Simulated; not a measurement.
# Pt3La, r2SCAN: a self-consistent calculation at fixed positions

Program: an electronic-structure code (development build), plane waves with its own PAW datasets. The cell matches entry 2310234 of the Crystallography Open Database, at 0.988 times its volume per atom.

## Input

Lengths are in Å, energies in eV and positions fractional. Keys for the starting density, mixing and convergence are left out.

```yaml
crystal:
  lattice:
    - [4.05745594, 0.0, 0.0]
    - [0.0, 4.05745594, 0.0]
    - [0.0, 0.0, 4.05745594]
  atoms:
    - { symbol: Pt, position: [0.0, 0.5, 0.5] }
    - { symbol: Pt, position: [0.5, 0.0, 0.5] }
    - { symbol: Pt, position: [0.5, 0.5, 0.0] }
    - { symbol: La, position: [0.0, 0.0, 0.0] }
kpoints:
  mp_grid: { grid: [5, 5, 5], shift: [0.5, 0.5, 0.5] }
magnetization:
  spin_polarized: false
scf:
  occupations: { method: fermi_dirac }
  lower_state_search: "off"
hamiltonian:
  pseudopotentials: { kind: paw }
  xc: r2scan
basis:
  ecutwfc: 500
```

## Result

- Free energy: -43878.0523 eV per cell, -10969.5131 eV per atom (its zero depends on the PAW datasets)
- Energy extrapolated to zero smearing: -43878.0126 eV per cell
- Valence electrons: 65
- k-points at the start of the run: 10
- Spin: not polarised

Electrons near each atom are the smooth valence density's integral over a sphere (radii in Å: Pt 1.40, La 1.40). The spheres may overlap, only waves up to 11 Å⁻¹ are summed, and the values aren't ionic charges.

| Atom | Electrons |
|---|---|
| Pt 1 | 17.19 |
| Pt 2 | 17.19 |
| Pt 3 | 17.19 |
| La 4 | 8.67 |

Long-wave Fourier components of the smooth valence density, as its integral over the cell times exp(-iG·r), in electrons:

| h k l | d, Å | Re | Im |
|---|---|---|---|
| 0 0 1 | 4.058 | -7.38 | 0.00 |
| 0 1 0 | 4.058 | -7.38 | 0.00 |
| 1 0 0 | 4.058 | -7.38 | 0.00 |
| 0 1 1 | 2.869 | -6.73 | 0.00 |
| 0 1 -1 | 2.869 | -6.73 | 0.00 |
| 1 0 1 | 2.869 | -6.73 | 0.00 |
| 1 0 -1 | 2.869 | -6.73 | 0.00 |
| 1 1 0 | 2.869 | -6.73 | 0.00 |
| 1 -1 0 | 2.869 | -6.73 | 0.00 |
| 1 1 1 | 2.343 | 26.9 | 0.00 |
| 1 1 -1 | 2.343 | 26.9 | 0.00 |
| 1 -1 1 | 2.343 | 26.9 | 0.00 |
| 1 -1 -1 | 2.343 | 26.9 | 0.00 |
| 0 0 2 | 2.029 | 21.1 | 0.00 |

This state isn't known to be the ground state.
